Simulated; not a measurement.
# Cu8BaAs4, a composed functional: a self-consistent calculation at fixed positions

Program: an electronic-structure code (development build), plane waves with its own PAW datasets. The cell is strained, with displaced atoms. It was generated, and needn't be a real material.

## Input

Lengths are in Å, energies in eV and positions fractional. Keys for the starting density, mixing and convergence are left out.

```yaml
crystal:
  lattice:
    - [0.122544, -0.018517, 3.910011]
    - [5.332898, -5.19576, 2.140795]
    - [5.128639, 5.114045, -1.817994]
  atoms:
    - { symbol: Cu, position: [0.379949, 0.64111, 0.38853] }
    - { symbol: Cu, position: [0.017067, 0.606354, 0.641108] }
    - { symbol: Cu, position: [0.621904, 0.354367, 0.614908] }
    - { symbol: Cu, position: [0.992607, 0.391615, 0.362285] }
    - { symbol: Cu, position: [0.679852, 0.547639, 0.891285] }
    - { symbol: Cu, position: [0.217769, 0.114885, 0.542961] }
    - { symbol: Cu, position: [0.324143, 0.454488, 0.115794] }
    - { symbol: Cu, position: [0.786407, 0.888279, 0.455552] }
    - { symbol: Ba, position: [0.003882, 0.995136, 0.996141] }
    - { symbol: As, position: [0.424183, 0.81213, 0.665885] }
    - { symbol: As, position: [0.239309, 0.328423, 0.815017] }
    - { symbol: As, position: [0.568933, 0.191183, 0.328135] }
    - { symbol: As, position: [0.759729, 0.671131, 0.183801] }
kpoints:
  mp_grid: { grid: [5, 3, 3], shift: [0.0, 0.0, 0.0] }
magnetization:
  spin_polarized: false
scf:
  occupations: { method: fermi_dirac }
  lower_state_search: "off"
hamiltonian:
  pseudopotentials: { kind: paw }
  xc:
    exchange: { pbe: { weight: 1.0, kappa: 1.1, mu: 0.2447 } }
    correlation: pbe
basis:
  ecutwfc: 420
```

## Result

- Free energy: -78582.7872 eV per cell, -6044.8298 eV per atom (its zero depends on the PAW datasets)
- Energy extrapolated to zero smearing: -78582.7272 eV per cell
- Valence electrons: 222
- k-points at the start of the run: 23
- Spin: not polarised

Electrons near each atom are the smooth valence density's integral over a sphere (radii in Å: Cu 1.40, Ba 1.40, As 1.40). The spheres may overlap, only waves up to 11 Å⁻¹ are summed, and the values aren't ionic charges.

| Atom | Electrons |
|---|---|
| Cu 1 | 18.85 |
| Cu 2 | 18.86 |
| Cu 3 | 18.85 |
| Cu 4 | 18.89 |
| Cu 5 | 18.78 |
| Cu 6 | 18.74 |
| Cu 7 | 18.80 |
| Cu 8 | 18.71 |
| Ba 9 | 7.36 |
| As 10 | 14.36 |
| As 11 | 14.34 |
| As 12 | 14.35 |
| As 13 | 14.35 |

Long-wave Fourier components of the smooth valence density, as its integral over the cell times exp(-iG·r), in electrons:

| h k l | d, Å | Re | Im |
|---|---|---|---|
| 0 1 0 | 7.387 | -52.7 | -0.42 |
| 0 0 1 | 7.275 | -52.1 | -0.25 |
| 0 1 1 | 5.223 | -19.1 | 1.36 |
| 0 1 -1 | 5.145 | -20.4 | 0.33 |
| 1 1 0 | 3.734 | -16.1 | 1.02 |
| 0 2 0 | 3.694 | 6.36 | 0.03 |
| 1 1 -1 | 3.661 | -14.3 | -0.99 |
| 1 0 0 | 3.640 | -12.7 | -1.29 |
| 0 0 2 | 3.638 | 8.25 | -0.29 |
| 1 0 -1 | 3.585 | -11.7 | 0.73 |
| 0 2 1 | 3.313 | 16.0 | -1.12 |
| 0 1 2 | 3.283 | 29.7 | 1.37 |
| 0 2 -1 | 3.274 | 29.2 | 0.04 |
| 0 1 -2 | 3.244 | 16.1 | 0.89 |

This state isn't known to be the ground state.
